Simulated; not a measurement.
# S8PbMo6, RPBE: a self-consistent calculation at fixed positions

Program: an electronic-structure code (development build), plane waves with its own PAW datasets. The cell is strained, with displaced atoms. It was generated, and needn't be a real material.

## Input

Lengths are in Å, energies in eV and positions fractional. Keys for the starting density, mixing and convergence are left out.

```yaml
crystal:
  lattice:
    - [4.596662, 2.645826, 3.546995]
    - [-4.592945, 2.530623, 3.622714]
    - [-0.09791, -5.356824, 3.71042]
  atoms:
    - { symbol: S, position: [0.254881, 0.255988, 0.255014] }
    - { symbol: S, position: [0.782322, 0.758226, 0.773687] }
    - { symbol: S, position: [0.38114, 0.15471, 0.774168] }
    - { symbol: S, position: [0.772121, 0.375357, 0.105588] }
    - { symbol: S, position: [0.125631, 0.740744, 0.377302] }
    - { symbol: S, position: [0.596024, 0.890174, 0.264608] }
    - { symbol: S, position: [0.249166, 0.627661, 0.891895] }
    - { symbol: S, position: [0.882799, 0.248063, 0.611728] }
    - { symbol: Pb, position: [0.997244, 0.002201, 0.983358] }
    - { symbol: Mo, position: [0.219873, 0.405375, 0.567345] }
    - { symbol: Mo, position: [0.574289, 0.230008, 0.408711] }
    - { symbol: Mo, position: [0.408575, 0.569124, 0.210636] }
    - { symbol: Mo, position: [0.787964, 0.588439, 0.451126] }
    - { symbol: Mo, position: [0.432371, 0.770127, 0.597414] }
    - { symbol: Mo, position: [0.598434, 0.415003, 0.787557] }
kpoints:
  mp_grid: { grid: [3, 3, 3], shift: [0.5, 0.0, 0.5] }
magnetization:
  spin_polarized: false
scf:
  occupations: { method: fermi_dirac }
  lower_state_search: "off"
hamiltonian:
  pseudopotentials: { kind: paw }
  xc: rpbe
basis:
  ecutwfc: 420
```

## Result

- Free energy: -48950.1264 eV per cell, -3263.3418 eV per atom (its zero depends on the PAW datasets)
- Energy extrapolated to zero smearing: -48949.9919 eV per cell
- Valence electrons: 146
- k-points at the start of the run: 14
- Spin: not polarised

Electrons near each atom are the smooth valence density's integral over a sphere (radii in Å: S 1.32, Pb 1.40, Mo 1.40). The spheres may overlap, only waves up to 11 Å⁻¹ are summed, and the values aren't ionic charges.

| Atom | Electrons |
|---|---|
| S 1 | 5.90 |
| S 2 | 5.66 |
| S 3 | 5.77 |
| S 4 | 5.48 |
| S 5 | 5.62 |
| S 6 | 5.58 |
| S 7 | 5.56 |
| S 8 | 5.69 |
| Pb 9 | 11.98 |
| Mo 10 | 13.13 |
| Mo 11 | 13.13 |
| Mo 12 | 13.13 |
| Mo 13 | 12.93 |
| Mo 14 | 12.86 |
| Mo 15 | 13.22 |

Long-wave Fourier components of the smooth valence density, as its integral over the cell times exp(-iG·r), in electrons:

| h k l | d, Å | Re | Im |
|---|---|---|---|
| 0 0 1 | 6.513 | -23.9 | 2.67 |
| 1 0 0 | 6.372 | -23.9 | 0.07 |
| 0 1 0 | 6.369 | -27.3 | -2.53 |
| 1 0 -1 | 4.636 | 14.8 | -2.41 |
| 1 -1 0 | 4.593 | 11.9 | -0.48 |
| 0 1 1 | 4.569 | 17.3 | 0.54 |
| 0 1 -1 | 4.538 | 14.2 | -0.12 |
| 1 0 1 | 4.477 | 12.7 | 1.41 |
| 1 1 0 | 4.421 | 17.3 | 2.08 |
| 1 -1 -1 | 3.808 | 11.1 | -2.56 |
| 1 -1 1 | 3.702 | 15.2 | 2.12 |
| 1 1 -1 | 3.691 | 14.3 | -0.32 |
| 1 1 1 | 3.625 | 25.3 | 0.92 |
| 0 0 2 | 3.256 | 2.08 | 2.37 |

This state isn't known to be the ground state.
